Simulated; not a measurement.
# Ir2Er2Al, a composed functional: a self-consistent calculation at fixed positions

Program: an electronic-structure code (development build), plane waves with its own PAW datasets. The cell is a known structure type with other elements put in, then strained and with its atoms displaced. It was generated, and needn't be a real material.

## Input

Lengths are in Å, energies in eV and positions fractional. Keys for the starting density, mixing and convergence are left out.

```yaml
crystal:
  lattice:
    - [-0.065482, -0.000408, 4.005923]
    - [4.182325, -2.69344, 1.933632]
    - [4.311967, 2.789126, -2.072873]
  atoms:
    - { symbol: Ir, position: [0.776907, 0.714136, 0.284652] }
    - { symbol: Ir, position: [0.202993, 0.282298, 0.70764] }
    - { symbol: Er, position: [0.504752, 0.708416, 0.707519] }
    - { symbol: Er, position: [0.484256, 0.296266, 0.278004] }
    - { symbol: Al, position: [0.004543, 0.007384, 0.000485] }
kpoints:
  mp_grid: { grid: [6, 4, 4], shift: [0.5, 0.5, 0.5] }
magnetization:
  spin_polarized: false
scf:
  occupations: { method: fermi_dirac }
  lower_state_search: standard
hamiltonian:
  pseudopotentials: { kind: paw }
  xc: { exchange: r2scan, correlation: pbesol }
basis:
  ecutwfc: 500
```

## Result

- Free energy: -48685.8822 eV per cell, -9737.1764 eV per atom (its zero depends on the PAW datasets)
- Energy extrapolated to zero smearing: -48685.5071 eV per cell
- Valence electrons: 81
- k-points at the start of the run: 48
- Spin: not polarised

Electrons near each atom are the smooth valence density's integral over a sphere (radii in Å: Ir 1.40, Er 1.40, Al 1.40). The spheres may overlap, only waves up to 11 Å⁻¹ are summed, and the values aren't ionic charges.

| Atom | Electrons |
|---|---|
| Ir 1 | 16.39 |
| Ir 2 | 16.39 |
| Er 3 | 20.13 |
| Er 4 | 20.14 |
| Al 5 | 2.49 |

Long-wave Fourier components of the smooth valence density, as its integral over the cell times exp(-iG·r), in electrons:

| h k l | d, Å | Re | Im |
|---|---|---|---|
| 0 0 1 | 4.654 | -12.8 | -0.53 |
| 0 1 0 | 4.557 | -13.9 | 0.00 |
| 0 1 1 | 4.245 | -3.25 | -0.10 |
| 1 0 -1 | 3.668 | -13.5 | -1.07 |
| 1 1 0 | 3.577 | -15.5 | -1.70 |
| 1 0 0 | 3.234 | -24.8 | -0.77 |
| 1 1 -1 | 3.233 | -25.1 | 0.96 |
| 0 1 -1 | 2.740 | 11.2 | -1.44 |
| 1 0 -2 | 2.623 | 27.6 | -1.24 |
| 1 -1 -1 | 2.588 | 25.8 | 0.19 |
| 1 1 1 | 2.557 | 27.9 | 1.94 |
| 0 1 2 | 2.538 | 12.7 | 1.03 |
| 1 2 0 | 2.524 | 26.0 | 0.37 |
| 0 2 1 | 2.491 | 14.9 | 0.14 |

This state isn't known to be the ground state.
